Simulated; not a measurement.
# Sn8As8, r2SCAN: a self-consistent calculation at fixed positions

Program: an electronic-structure code (development build), plane waves with its own PAW datasets. The cell is a slab in vacuum. It was generated, and needn't be a real material.

## Input

Lengths are in Å, energies in eV and positions fractional. Keys for the starting density, mixing and convergence are left out.

```yaml
crystal:
  lattice:
    - [6.972814, 0.0, 0.0]
    - [-0.086248, 4.393327, 0.0]
    - [0.0, 0.0, 23.96889]
  atoms:
    - { symbol: Sn, position: [0.61815, 0.001127, 0.107388] }
    - { symbol: Sn, position: [0.111222, 0.981121, 0.250201] }
    - { symbol: Sn, position: [0.618939, 0.996245, 0.395928] }
    - { symbol: Sn, position: [0.104579, 0.994925, 0.535937] }
    - { symbol: Sn, position: [0.133222, 0.985544, 0.107861] }
    - { symbol: Sn, position: [0.606253, 0.999114, 0.245222] }
    - { symbol: Sn, position: [0.108824, 0.002552, 0.393783] }
    - { symbol: Sn, position: [0.601715, 0.997094, 0.537639] }
    - { symbol: As, position: [0.359085, 0.502834, 0.032356] }
    - { symbol: As, position: [0.870597, 0.50614, 0.180222] }
    - { symbol: As, position: [0.358862, 0.492974, 0.322772] }
    - { symbol: As, position: [0.851262, 0.506713, 0.466819] }
    - { symbol: As, position: [0.877208, 0.493095, 0.041555] }
    - { symbol: As, position: [0.366639, 0.508844, 0.184478] }
    - { symbol: As, position: [0.872157, 0.493547, 0.325268] }
    - { symbol: As, position: [0.354526, 0.497481, 0.467709] }
kpoints:
  mp_grid: { grid: [3, 4, 1], shift: [0.0, 0.5, 0.0] }
magnetization:
  spin_polarized: false
scf:
  occupations: { method: gaussian, width: 0.0187 }
  lower_state_search: "off"
hamiltonian:
  pseudopotentials: { kind: paw }
  xc: r2scan
basis:
  ecutwfc: 500
```

## Result

- Free energy: -87215.9846 eV per cell, -5450.9990 eV per atom (its zero depends on the PAW datasets)
- Energy extrapolated to zero smearing: -87215.9826 eV per cell
- Valence electrons: 232
- k-points at the start of the run: 6
- Spin: not polarised

Electrons near each atom are the smooth valence density's integral over a sphere (radii in Å: Sn 1.40, As 1.40). The spheres may overlap, only waves up to 11 Å⁻¹ are summed, and the values aren't ionic charges.

| Atom | Electrons |
|---|---|
| Sn 1 | 11.96 |
| Sn 2 | 12.00 |
| Sn 3 | 11.99 |
| Sn 4 | 11.97 |
| Sn 5 | 11.98 |
| Sn 6 | 11.99 |
| Sn 7 | 12.00 |
| Sn 8 | 11.97 |
| As 9 | 13.58 |
| As 10 | 13.69 |
| As 11 | 13.69 |
| As 12 | 13.72 |
| As 13 | 13.60 |
| As 14 | 13.72 |
| As 15 | 13.71 |
| As 16 | 13.71 |

Long-wave Fourier components of the smooth valence density, as its integral over the cell times exp(-iG·r), in electrons:

| h k l | d, Å | Re | Im |
|---|---|---|---|
| 0 0 1 | 23.969 | -28.0 | -122 |
| 0 0 2 | 11.984 | 25.8 | -12.7 |
| 0 0 3 | 7.990 | -22.4 | -25.6 |
| 1 0 0 | 6.971 | 1.33 | -2.62 |
| 1 0 1 | 6.694 | -1.40 | -3.15 |
| 1 0 -1 | 6.694 | 1.10 | -0.30 |
| 1 0 2 | 6.026 | 0.25 | 1.21 |
| 1 0 -2 | 6.026 | -0.12 | -0.84 |
| 0 0 4 | 5.992 | 18.7 | -17.1 |
| 1 0 3 | 5.253 | 4.47 | -5.32 |
| 1 0 -3 | 5.253 | -0.36 | 0.23 |
| 0 0 5 | 4.794 | -7.13 | -6.83 |
| 1 0 4 | 4.544 | -4.56 | -6.78 |
| 1 0 -4 | 4.544 | -0.92 | -0.78 |

This state isn't known to be the ground state.
